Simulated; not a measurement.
# Cl4Be2, revPBE: a self-consistent calculation at fixed positions

Program: an electronic-structure code (development build), plane waves with its own PAW datasets. The cell is strained, with displaced atoms. It was generated, and needn't be a real material.

## Input

Lengths are in Å, energies in eV and positions fractional. Keys for the starting density, mixing and convergence are left out.

```yaml
crystal:
  lattice:
    - [0.040612, 0.043381, 5.220793]
    - [5.08346, 0.09767, 0.041063]
    - [2.612043, 4.711833, -2.549169]
  atoms:
    - { symbol: Cl, position: [0.105358, 0.092522, 0.236899] }
    - { symbol: Cl, position: [0.886829, 0.871037, 0.79022] }
    - { symbol: Cl, position: [0.386908, 0.322064, 0.793403] }
    - { symbol: Cl, position: [0.646121, 0.653499, 0.266279] }
    - { symbol: Be, position: [0.233668, 0.001172, 0.988765] }
    - { symbol: Be, position: [0.744698, 0.016808, 0.017535] }
kpoints:
  mp_grid: { grid: [4, 4, 4], shift: [0.0, 0.5, 0.5] }
magnetization:
  spin_polarized: false
scf:
  occupations: { method: fermi_dirac }
  lower_state_search: "off"
hamiltonian:
  pseudopotentials: { kind: paw }
  xc: revpbe
basis:
  ecutwfc: 420
```

## Result

- Free energy: -4523.7281 eV per cell, -753.9547 eV per atom (its zero depends on the PAW datasets)
- Energy extrapolated to zero smearing: -4523.7281 eV per cell
- Valence electrons: 32
- k-points at the start of the run: 32
- Spin: not polarised

Electrons near each atom are the smooth valence density's integral over a sphere (radii in Å: Cl 1.28, Be 1.31). The spheres may overlap, only waves up to 11 Å⁻¹ are summed, and the values aren't ionic charges.

| Atom | Electrons |
|---|---|
| Cl 1 | 6.35 |
| Cl 2 | 6.30 |
| Cl 3 | 6.40 |
| Cl 4 | 6.31 |
| Be 5 | 2.52 |
| Be 6 | 2.80 |

Long-wave Fourier components of the smooth valence density, as its integral over the cell times exp(-iG·r), in electrons:

| h k l | d, Å | Re | Im |
|---|---|---|---|
| 0 0 1 | 4.682 | 4.86 | -0.45 |
| 1 0 0 | 4.592 | 1.03 | 1.01 |
| 0 1 1 | 4.539 | 5.26 | -1.20 |
| 1 0 -1 | 4.527 | -0.44 | 0.15 |
| 0 1 0 | 4.395 | 4.66 | 0.43 |
| 1 1 0 | 3.669 | -0.72 | 0.34 |
| 1 -1 -1 | 3.613 | -0.02 | -0.02 |
| 1 1 1 | 2.945 | -12.8 | 1.10 |
| 1 -1 -2 | 2.882 | -12.9 | -1.77 |
| 1 -1 0 | 2.839 | 12.7 | -1.71 |
| 1 1 -1 | 2.834 | 12.2 | 2.41 |
| 0 1 2 | 2.706 | -1.28 | -0.91 |
| 1 0 1 | 2.699 | 0.98 | -0.96 |
| 1 0 -2 | 2.659 | -0.02 | 0.30 |

This state isn't known to be the ground state.
